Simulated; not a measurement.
# Ga2ReS4, r2SCAN +U: a self-consistent calculation at fixed positions

Program: an electronic-structure code (development build), plane waves with its own PAW datasets. The cell is a known structure type with other elements put in, at an estimated volume. It was generated, and needn't be a real material.

## Input

Lengths are in Å, energies in eV and positions fractional. Keys for the starting density, mixing and convergence are left out.

```yaml
crystal:
  lattice:
    - [0.0, 5.524127, 0.0]
    - [5.524127, 0.0, 0.0]
    - [2.762063, 2.762063, -4.990141]
  atoms:
    - { symbol: Ga, position: [0.5, 0.5, 0.0] }
    - { symbol: Ga, position: [0.75, 0.25, 0.5] }
    - { symbol: Re, position: [0.0, 0.0, 0.0] }
    - { symbol: S, position: [0.4, 0.41, 0.72] }
    - { symbol: S, position: [0.59, 0.12, 0.28] }
    - { symbol: S, position: [0.88, 0.87, 0.72] }
    - { symbol: S, position: [0.13, 0.6, 0.28] }
kpoints:
  mp_grid: { grid: [4, 4, 4], shift: [0.0, 0.0, 0.0] }
magnetization:
  spin_polarized: true
scf:
  occupations: { method: fermi_dirac, width: 0.0988 }
hamiltonian:
  pseudopotentials: { kind: paw }
  xc: r2scan
  hubbard:
    projectors: all-electron-ortho-atomic
    sites:
      - { species: Re, l: d, u_eff: 1.14 }
      - { species: S, l: p, u_eff: 0.0 }
    v: [{ species: [Re, S], l: [d, p], v: 1.11, r_cut: 2.998 }]
basis:
  ecutwfc: 500
```

## Result

- Free energy: -22086.1723 eV per cell, -3155.1675 eV per atom (its zero depends on the PAW datasets)
- Energy extrapolated to zero smearing: -22086.1698 eV per cell
- Valence electrons: 65
- k-points at the start of the run: 14
- Spin: collinear
- Total spin moment of the cell: about 5.0 μB

Electrons near each atom are the smooth valence density's integral over a sphere (radii in Å: Ga 1.40, Re 1.40, S 1.32). The spheres may overlap, only waves up to 11 Å⁻¹ are summed, and the values aren't ionic charges. The spin moments are the program's own, from other spheres that don't overlap.

| Atom | Electrons | Spin moment, μB |
|---|---|---|
| Ga 1 | 12.25 | 0.05 |
| Ga 2 | 12.36 | 0.04 |
| Re 3 | 13.32 | 2.84 |
| S 4 | 5.43 | 0.07 |
| S 5 | 5.43 | 0.07 |
| S 6 | 5.43 | 0.07 |
| S 7 | 5.43 | 0.07 |

Long-wave Fourier components of the smooth valence density, as its integral over the cell times exp(-iG·r), in electrons:

| h k l | d, Å | Re | Im |
|---|---|---|---|
| 0 0 1 | 4.990 | 8.37 | 0.00 |
| 0 1 1 | 4.833 | -0.39 | 10.4 |
| 1 0 1 | 4.833 | -0.39 | -10.4 |
| 0 1 0 | 4.833 | -0.39 | -10.4 |
| 1 0 0 | 4.833 | -0.39 | 10.4 |
| 1 -1 0 | 3.906 | 10.3 | 0.00 |
| 1 1 1 | 3.906 | 10.3 | 0.00 |
| 1 1 2 | 3.076 | 26.7 | -10.7 |
| 1 -1 1 | 3.076 | 26.7 | 10.7 |
| 1 -1 -1 | 3.076 | 26.7 | -10.7 |
| 1 1 0 | 3.076 | 26.7 | 10.7 |
| 0 1 2 | 2.850 | -0.17 | -8.80 |
| 1 0 2 | 2.850 | -0.17 | 8.80 |
| 0 1 -1 | 2.850 | -0.17 | 8.80 |

This state isn't known to be the ground state.
